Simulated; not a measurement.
# ZrO6N3, PBE: a self-consistent calculation at fixed positions

Program: an electronic-structure code (development build), plane waves with its own PAW datasets. The cell is a known structure type with other elements put in, at an estimated volume. It was generated, and needn't be a real material.

## Input

Lengths are in Å, energies in eV and positions fractional. Keys for the starting density, mixing and convergence are left out.

```yaml
crystal:
  lattice:
    - [5.019666, 2.898105, 1.290173]
    - [-5.019666, 2.898105, 1.290173]
    - [0.0, -5.796211, 1.290173]
  atoms:
    - { symbol: Zr, position: [0.2723, 0.2723, 0.2723] }
    - { symbol: O, position: [0.5591, 0.15312, 0.15308] }
    - { symbol: O, position: [0.15308, 0.5591, 0.15312] }
    - { symbol: O, position: [0.15312, 0.15308, 0.5591] }
    - { symbol: O, position: [0.6049, 0.86067, 0.86063] }
    - { symbol: O, position: [0.86063, 0.6049, 0.86067] }
    - { symbol: O, position: [0.86067, 0.86063, 0.6049] }
    - { symbol: "N", position: [0.4255, 0.88584, 0.88586] }
    - { symbol: "N", position: [0.88586, 0.4255, 0.88584] }
    - { symbol: "N", position: [0.88584, 0.88586, 0.4255] }
kpoints:
  mp_grid: { grid: [5, 5, 5], shift: [0.0, 0.0, 0.0] }
magnetization:
  spin_polarized: false
scf:
  occupations: { method: fermi_dirac }
  lower_state_search: "off"
hamiltonian:
  pseudopotentials: { kind: paw }
  xc: pbe
basis:
  ecutwfc: 420
```

## Result

- Free energy: -8729.8462 eV per cell, -872.9846 eV per atom (its zero depends on the PAW datasets)
- Energy extrapolated to zero smearing: -8729.7698 eV per cell
- Valence electrons: 63
- k-points at the start of the run: 23
- Spin: not polarised

Electrons near each atom are the smooth valence density's integral over a sphere (radii in Å: Zr 1.40, O 0.95, N 1.02). The spheres may overlap, only waves up to 11 Å⁻¹ are summed, and the values aren't ionic charges.

| Atom | Electrons |
|---|---|
| Zr 1 | 9.72 |
| O 2 | 6.19 |
| O 3 | 6.19 |
| O 4 | 6.19 |
| O 5 | 6.13 |
| O 6 | 6.13 |
| O 7 | 6.13 |
| N 8 | 6.63 |
| N 9 | 6.63 |
| N 10 | 6.63 |

Long-wave Fourier components of the smooth valence density, as its integral over the cell times exp(-iG·r), in electrons:

| h k l | d, Å | Re | Im |
|---|---|---|---|
| 1 0 -1 | 5.020 | 6.22 | 0.00 |
| 1 -1 0 | 5.020 | 6.22 | 0.00 |
| 0 1 -1 | 5.020 | 6.22 | 0.00 |
| 0 0 1 | 3.536 | 4.42 | 0.47 |
| 0 1 0 | 3.536 | 4.42 | 0.47 |
| 1 0 0 | 3.536 | 4.42 | 0.47 |
| 2 -1 -1 | 2.898 | -7.75 | -2.79 |
| 1 1 -2 | 2.898 | -7.75 | 2.79 |
| 1 -2 1 | 2.898 | -7.75 | 2.79 |
| 1 -1 -1 | 2.891 | -18.9 | 1.37 |
| 1 1 -1 | 2.891 | -18.9 | -1.37 |
| 1 -1 1 | 2.891 | -18.9 | -1.37 |
| 2 0 -2 | 2.510 | 15.1 | 0.01 |
| 2 -2 0 | 2.510 | 15.1 | -0.01 |

This state isn't known to be the ground state.
